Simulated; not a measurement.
# LuRu, r2SCAN: a self-consistent calculation at fixed positions

Program: an electronic-structure code (development build), plane waves with its own PAW datasets. The cell is a known structure type with other elements put in, at an estimated volume. It was generated, and needn't be a real material.

## Input

Lengths are in Å, energies in eV and positions fractional. Keys for the starting density, mixing and convergence are left out.

```yaml
crystal:
  lattice:
    - [3.327514, 0.0, 0.0]
    - [0.0, 3.327514, 0.0]
    - [0.0, 0.0, 3.327514]
  atoms:
    - { symbol: Lu, position: [0.0, 0.0, 0.0] }
    - { symbol: Ru, position: [0.5, 0.5, 0.5] }
kpoints:
  mp_grid: { grid: [5, 5, 5], shift: [0.5, 0.5, 0.5] }
magnetization:
  spin_polarized: false
scf:
  occupations: { method: fermi_dirac }
  lower_state_search: "off"
hamiltonian:
  pseudopotentials: { kind: paw }
  xc: r2scan
basis:
  ecutwfc: 500
```

## Result

- Free energy: -20635.4746 eV per cell, -10317.7373 eV per atom (its zero depends on the PAW datasets)
- Energy extrapolated to zero smearing: -20635.4652 eV per cell
- Valence electrons: 41
- k-points at the start of the run: 10
- Spin: not polarised

Electrons near each atom are the smooth valence density's integral over a sphere (radii in Å: Lu 1.40, Ru 1.40). The spheres may overlap, only waves up to 11 Å⁻¹ are summed, and the values aren't ionic charges.

| Atom | Electrons |
|---|---|
| Lu 1 | 23.10 |
| Ru 2 | 15.18 |

Long-wave Fourier components of the smooth valence density, as its integral over the cell times exp(-iG·r), in electrons:

| h k l | d, Å | Re | Im |
|---|---|---|---|
| 0 0 1 | 3.328 | 7.62 | 0.00 |
| 0 1 0 | 3.328 | 7.62 | 0.00 |
| 1 0 0 | 3.328 | 7.62 | 0.00 |
| 0 1 1 | 2.353 | 21.9 | 0.00 |
| 0 1 -1 | 2.353 | 21.9 | 0.00 |
| 1 0 1 | 2.353 | 21.9 | 0.00 |
| 1 0 -1 | 2.353 | 21.9 | 0.00 |
| 1 1 0 | 2.353 | 21.9 | 0.00 |
| 1 -1 0 | 2.353 | 21.9 | 0.00 |
| 1 1 1 | 1.921 | 6.70 | 0.00 |
| 1 1 -1 | 1.921 | 6.70 | 0.00 |
| 1 -1 1 | 1.921 | 6.70 | 0.00 |
| 1 -1 -1 | 1.921 | 6.70 | 0.00 |
| 0 0 2 | 1.664 | 14.0 | 0.00 |

This state isn't known to be the ground state.
